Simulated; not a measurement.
# Te4Au2Cl2, a composed functional: a self-consistent calculation at fixed positions

Program: an electronic-structure code (development build), plane waves with its own PAW datasets. The cell is a known structure type with other elements put in, at an estimated volume, with no exact symmetry. It was generated, and needn't be a real material.

## Input

Lengths are in Å, energies in eV and positions fractional. Keys for the starting density, mixing and convergence are left out.

```yaml
crystal:
  lattice:
    - [3.86401247, 0.00400628, 0.03298229]
    - [1.92609269, -5.76132888, 0.02948574]
    - [-0.07197898, 0.01921268, -8.60253857]
  atoms:
    - { symbol: Te, position: [0.688323, 0.759675, 0.943596] }
    - { symbol: Te, position: [0.410902, 0.209287, 0.445231] }
    - { symbol: Te, position: [0.391003, 0.199155, 0.053543] }
    - { symbol: Te, position: [0.539654, 0.800875, 0.574712] }
    - { symbol: Au, position: [0.050363, 0.819386, 0.737668] }
    - { symbol: Au, position: [0.893607, 0.185953, 0.242128] }
    - { symbol: Cl, position: [0.829111, 0.347867, 0.800045] }
    - { symbol: Cl, position: [0.214876, 0.651588, 0.276298] }
kpoints:
  mp_grid: { grid: [5, 3, 2], shift: [0.5, 0.5, 0.0] }
magnetization:
  spin_polarized: false
scf:
  occupations: { method: cold, width: 0.0497 }
  lower_state_search: "off"
hamiltonian:
  pseudopotentials: { kind: paw }
  xc: { exchange: { pbe: 0.6, b88: 0.4 }, correlation: lyp }
basis:
  ecutwfc: 420
```

## Result

- Free energy: -56402.4844 eV per cell, -7050.3105 eV per atom (its zero depends on the PAW datasets)
- Energy extrapolated to zero smearing: -56402.4844 eV per cell
- Valence electrons: 116
- k-points at the start of the run: 16
- Spin: not polarised

Electrons near each atom are the smooth valence density's integral over a sphere (radii in Å: Te 1.40, Au 1.40, Cl 1.28). The spheres may overlap, only waves up to 11 Å⁻¹ are summed, and the values aren't ionic charges.

| Atom | Electrons |
|---|---|
| Te 1 | 14.28 |
| Te 2 | 14.25 |
| Te 3 | 14.29 |
| Te 4 | 14.49 |
| Au 5 | 18.41 |
| Au 6 | 18.16 |
| Cl 7 | 6.25 |
| Cl 8 | 6.20 |

Long-wave Fourier components of the smooth valence density, as its integral over the cell times exp(-iG·r), in electrons:

| h k l | d, Å | Re | Im |
|---|---|---|---|
| 0 0 1 | 8.601 | 1.15 | 1.63 |
| 0 1 0 | 5.763 | 19.2 | 0.18 |
| 0 1 -1 | 4.798 | 34.7 | -2.85 |
| 0 1 1 | 4.778 | -40.0 | -2.30 |
| 0 0 2 | 4.301 | -3.60 | -0.88 |
| 1 0 0 | 3.666 | -5.68 | 3.84 |
| 1 1 0 | 3.661 | -7.15 | 3.37 |
| 0 1 -2 | 3.454 | -2.22 | 4.14 |
| 0 1 2 | 3.439 | 3.70 | -8.13 |
| 1 0 -1 | 3.390 | 9.71 | 5.35 |
| 1 1 -1 | 3.390 | -5.50 | 4.55 |
| 1 0 1 | 3.355 | 2.10 | 10.8 |
| 1 1 1 | 3.348 | -5.05 | -3.41 |
| 0 2 0 | 2.882 | -48.7 | -2.82 |

This state isn't known to be the ground state.
